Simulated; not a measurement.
# SmNC7H4, a composed functional: a self-consistent calculation at fixed positions

Program: an electronic-structure code (development build), plane waves with its own PAW datasets. The cell is a known structure type with other elements put in, then strained and with its atoms displaced. It was generated, and needn't be a real material.

## Input

Lengths are in Å, energies in eV and positions fractional. Keys for the starting density, mixing and convergence are left out.

```yaml
crystal:
  lattice:
    - [4.788722, 4.355799, 0.233969]
    - [4.651185, -4.202566, -0.032129]
    - [-0.065362, -0.128306, -4.016221]
  atoms:
    - { symbol: Sm, position: [0.266486, 0.264511, 0.998954] }
    - { symbol: "N", position: [0.589282, 0.592257, 0.190048] }
    - { symbol: C, position: [0.072818, 0.0829, 0.805634] }
    - { symbol: C, position: [0.166234, 0.882896, 0.729591] }
    - { symbol: C, position: [0.878579, 0.157843, 0.724432] }
    - { symbol: H, position: [0.314963, 0.82374, 0.779548] }
    - { symbol: H, position: [0.821591, 0.321117, 0.778646] }
    - { symbol: C, position: [0.032219, 0.757813, 0.540726] }
    - { symbol: C, position: [0.750911, 0.02561, 0.550611] }
    - { symbol: H, position: [0.090956, 0.599597, 0.488056] }
    - { symbol: H, position: [0.584112, 0.108562, 0.493835] }
    - { symbol: C, position: [0.833758, 0.837479, 0.482392] }
    - { symbol: C, position: [0.683785, 0.697116, 0.306279] }
kpoints:
  mp_grid: { grid: [3, 3, 5], shift: [0.0, 0.5, 0.5] }
magnetization:
  spin_polarized: false
scf:
  occupations: { method: fermi_dirac }
  lower_state_search: "off"
hamiltonian:
  pseudopotentials: { kind: paw }
  xc: { exchange: pbe, correlation: lyp }
basis:
  ecutwfc: 420
```

## Result

- Free energy: -10431.7446 eV per cell, -802.4419 eV per atom (its zero depends on the PAW datasets)
- Energy extrapolated to zero smearing: -10431.4688 eV per cell
- Valence electrons: 53
- k-points at the start of the run: 23
- Spin: not polarised

Electrons near each atom are the smooth valence density's integral over a sphere (radii in Å: Sm 1.40, N 1.02, C 1.06, H 0.66). The spheres may overlap, only waves up to 11 Å⁻¹ are summed, and the values aren't ionic charges.

| Atom | Electrons |
|---|---|
| Sm 1 | 14.16 |
| N 2 | 5.63 |
| C 3 | 5.05 |
| C 4 | 4.79 |
| C 5 | 4.88 |
| H 6 | 0.99 |
| H 7 | 0.89 |
| C 8 | 4.81 |
| C 9 | 4.86 |
| H 10 | 0.93 |
| H 11 | 0.80 |
| C 12 | 5.04 |
| C 13 | 5.34 |

Long-wave Fourier components of the smooth valence density, as its integral over the cell times exp(-iG·r), in electrons:

| h k l | d, Å | Re | Im |
|---|---|---|---|
| 1 0 0 | 6.430 | 6.14 | -4.24 |
| 0 1 0 | 6.237 | 6.93 | -4.12 |
| 1 1 0 | 4.716 | -3.88 | 1.11 |
| 1 -1 0 | 4.271 | 19.6 | 0.24 |
| 0 0 1 | 4.008 | 1.79 | 5.09 |
| 1 0 -1 | 3.516 | -10.7 | -24.9 |
| 0 1 1 | 3.405 | 0.38 | -4.36 |
| 0 1 -1 | 3.340 | -10.8 | -24.1 |
| 1 0 1 | 3.297 | 0.09 | -4.26 |
| 2 0 0 | 3.215 | -10.7 | -3.91 |
| 0 2 0 | 3.119 | -10.8 | -3.73 |
| 1 1 -1 | 3.110 | -5.85 | -14.8 |
| 1 -1 -1 | 3.018 | 9.88 | 5.53 |
| 1 1 1 | 3.001 | -7.90 | -0.43 |

This state isn't known to be the ground state.
